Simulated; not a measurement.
# Sc6Sn2Fe, PBE with spin-orbit coupling: a self-consistent calculation at fixed positions

Program: an electronic-structure code (development build), plane waves with its own PAW datasets. The cell is a known structure type with other elements put in, then strained and with its atoms displaced. It was generated, and needn't be a real material.

## Input

Lengths are in Å, energies in eV and positions fractional. Keys for the starting density, mixing and convergence are left out.

```yaml
crystal:
  lattice:
    - [3.670911, 6.394004, -0.069254]
    - [-3.711041, 6.417172, -0.146027]
    - [0.039839, -0.064497, 3.863642]
  atoms:
    - { symbol: Sc, position: [0.249024, 0.766904, 0.084521] }
    - { symbol: Sc, position: [0.73686, 0.014471, 0.987592] }
    - { symbol: Sc, position: [0.039732, 0.233604, 0.985116] }
    - { symbol: Sn, position: [0.287352, 0.364602, 0.977553] }
    - { symbol: Sn, position: [0.655375, 0.662318, 0.053091] }
    - { symbol: Sc, position: [0.566626, 0.454185, 0.481807] }
    - { symbol: Sc, position: [0.405613, 0.019836, 0.503329] }
    - { symbol: Sc, position: [0.025539, 0.527139, 0.442248] }
    - { symbol: Fe, position: [0.989925, 0.984127, 0.516677] }
kpoints:
  mp_grid: { grid: [3, 3, 5], shift: [0.5, 0.5, 0.0] }
magnetization:
  noncollinear: true
  spin_orbit: true
scf:
  occupations: { method: fermi_dirac }
hamiltonian:
  pseudopotentials: { kind: paw_fr }
  xc: pbe
basis:
  ecutwfc: 420
```

## Result

- Free energy: -29348.3451 eV per cell, -3260.9272 eV per atom (its zero depends on the PAW datasets)
- Energy extrapolated to zero smearing: -29348.1885 eV per cell
- Valence electrons: 110
- k-points at the start of the run: 23
- Spin: spinor wavefunctions, with every site's spin moment under 0.01 μB

Electrons near each atom are the smooth valence density's integral over a sphere (radii in Å: Sc 1.40, Sn 1.40, Fe 1.40). The spheres may overlap, only waves up to 11 Å⁻¹ are summed, and the values aren't ionic charges.

| Atom | Electrons |
|---|---|
| Sc 1 | 9.81 |
| Sc 2 | 9.60 |
| Sc 3 | 9.85 |
| Sn 4 | 12.86 |
| Sn 5 | 12.66 |
| Sc 6 | 9.60 |
| Sc 7 | 9.62 |
| Sc 8 | 9.83 |
| Fe 9 | 15.64 |

Long-wave Fourier components of the smooth valence density, as its integral over the cell times exp(-iG·r), in electrons:

| h k l | d, Å | Re | Im |
|---|---|---|---|
| 0 1 0 | 6.411 | 2.67 | -0.42 |
| 1 1 0 | 6.403 | 2.61 | -2.09 |
| 1 0 0 | 6.379 | 6.47 | -6.25 |
| 0 0 1 | 3.861 | 5.61 | -6.53 |
| 1 2 0 | 3.704 | 18.6 | 11.4 |
| 1 -1 0 | 3.690 | 17.5 | 8.19 |
| 2 1 0 | 3.686 | 10.6 | 7.23 |
| 0 1 -1 | 3.359 | -15.9 | -6.06 |
| 1 1 -1 | 3.357 | -6.70 | -0.68 |
| 1 0 1 | 3.305 | -7.40 | 0.22 |
| 1 0 -1 | 3.302 | -6.89 | -2.45 |
| 1 1 1 | 3.259 | -13.4 | -1.47 |
| 0 1 1 | 3.258 | -0.47 | 4.99 |
| 0 2 0 | 3.205 | 18.4 | 1.81 |

This state isn't known to be the ground state.
